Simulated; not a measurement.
# Pb2Pt4O8, a composed functional: a self-consistent calculation at fixed positions

Program: an electronic-structure code (development build), plane waves with its own PAW datasets. The cell is a crystal's, with a point defect. It was generated, and needn't be a real material.

## Input

Lengths are in Å, energies in eV and positions fractional. Keys for the starting density, mixing and convergence are left out.

```yaml
crystal:
  lattice:
    - [6.202394, 0.0142, 0.026903]
    - [-2.861956, 6.087841, -0.019568]
    - [-1.79589, -1.641275, 5.067184]
  atoms:
    - { symbol: Pb, position: [0.758028, 0.86383, 0.162144] }
    - { symbol: Pb, position: [0.231545, 0.142315, 0.837833] }
    - { symbol: Pt, position: [0.994016, 0.502651, 0.505097] }
    - { symbol: Pt, position: [0.520053, 0.984385, 0.508338] }
    - { symbol: O, position: [0.990126, 0.499208, 0.992229] }
    - { symbol: Pt, position: [0.505241, 0.513381, 0.514959] }
    - { symbol: O, position: [0.596867, 0.281199, 0.357989] }
    - { symbol: O, position: [0.40317, 0.733183, 0.644065] }
    - { symbol: O, position: [0.341523, 0.497289, 0.129156] }
    - { symbol: O, position: [0.666654, 0.502217, 0.89344] }
    - { symbol: O, position: [0.166801, 0.85808, 0.190263] }
    - { symbol: O, position: [0.848955, 0.156014, 0.807404] }
    - { symbol: Pt, position: [0.125977, 0.262576, 0.504886] }
    - { symbol: O, position: [0.858763, 0.702088, 0.50575] }
kpoints:
  mp_grid: { grid: [4, 3, 4], shift: [0.5, 0.5, 0.0] }
magnetization:
  spin_polarized: false
scf:
  occupations: { method: fermi_dirac, width: 0.0155 }
  lower_state_search: "off"
hamiltonian:
  pseudopotentials: { kind: paw }
  xc: { exchange: r2scan, correlation: pbesol }
basis:
  ecutwfc: 500
```

## Result

- Free energy: -78606.4076 eV per cell, -5614.7434 eV per atom (its zero depends on the PAW datasets)
- Energy extrapolated to zero smearing: -78606.4037 eV per cell
- Valence electrons: 148
- k-points at the start of the run: 24
- Spin: not polarised

Electrons near each atom are the smooth valence density's integral over a sphere (radii in Å: Pb 1.40, Pt 1.40, O 0.95). The spheres may overlap, only waves up to 11 Å⁻¹ are summed, and the values aren't ionic charges.

| Atom | Electrons |
|---|---|
| Pb 1 | 11.90 |
| Pb 2 | 12.32 |
| Pt 3 | 17.73 |
| Pt 4 | 17.34 |
| O 5 | 5.16 |
| Pt 6 | 17.64 |
| O 7 | 5.65 |
| O 8 | 5.78 |
| O 9 | 5.54 |
| O 10 | 5.51 |
| O 11 | 5.47 |
| O 12 | 5.60 |
| Pt 13 | 18.32 |
| O 14 | 5.80 |

Long-wave Fourier components of the smooth valence density, as the integral over the cell of the density times exp(-iG·r), in electrons:

| h k l | d, Å | Re | Im |
|---|---|---|---|
| 0 1 0 | 5.798 | -15.4 | -7.70 |
| 1 -1 0 | 5.373 | 7.95 | 10.5 |
| 1 0 0 | 5.115 | -2.17 | -3.35 |
| 0 0 1 | 5.073 | -42.5 | 2.96 |
| 1 0 -1 | 4.705 | 2.13 | 3.54 |
| 0 1 -1 | 4.581 | 0.69 | 7.30 |
| 1 -1 -1 | 3.998 | 11.2 | -9.11 |
| 1 -1 1 | 3.441 | 7.24 | -8.12 |
| 1 1 -1 | 3.385 | -2.57 | 7.17 |
| 0 1 1 | 3.341 | 21.4 | 4.12 |
| 1 -2 0 | 3.323 | -9.99 | 10.6 |
| 1 1 0 | 3.142 | -19.9 | -8.38 |
| 1 0 1 | 3.029 | 12.6 | 3.33 |
| 2 -1 -1 | 2.988 | -24.5 | 3.17 |

This state isn't known to be the ground state.
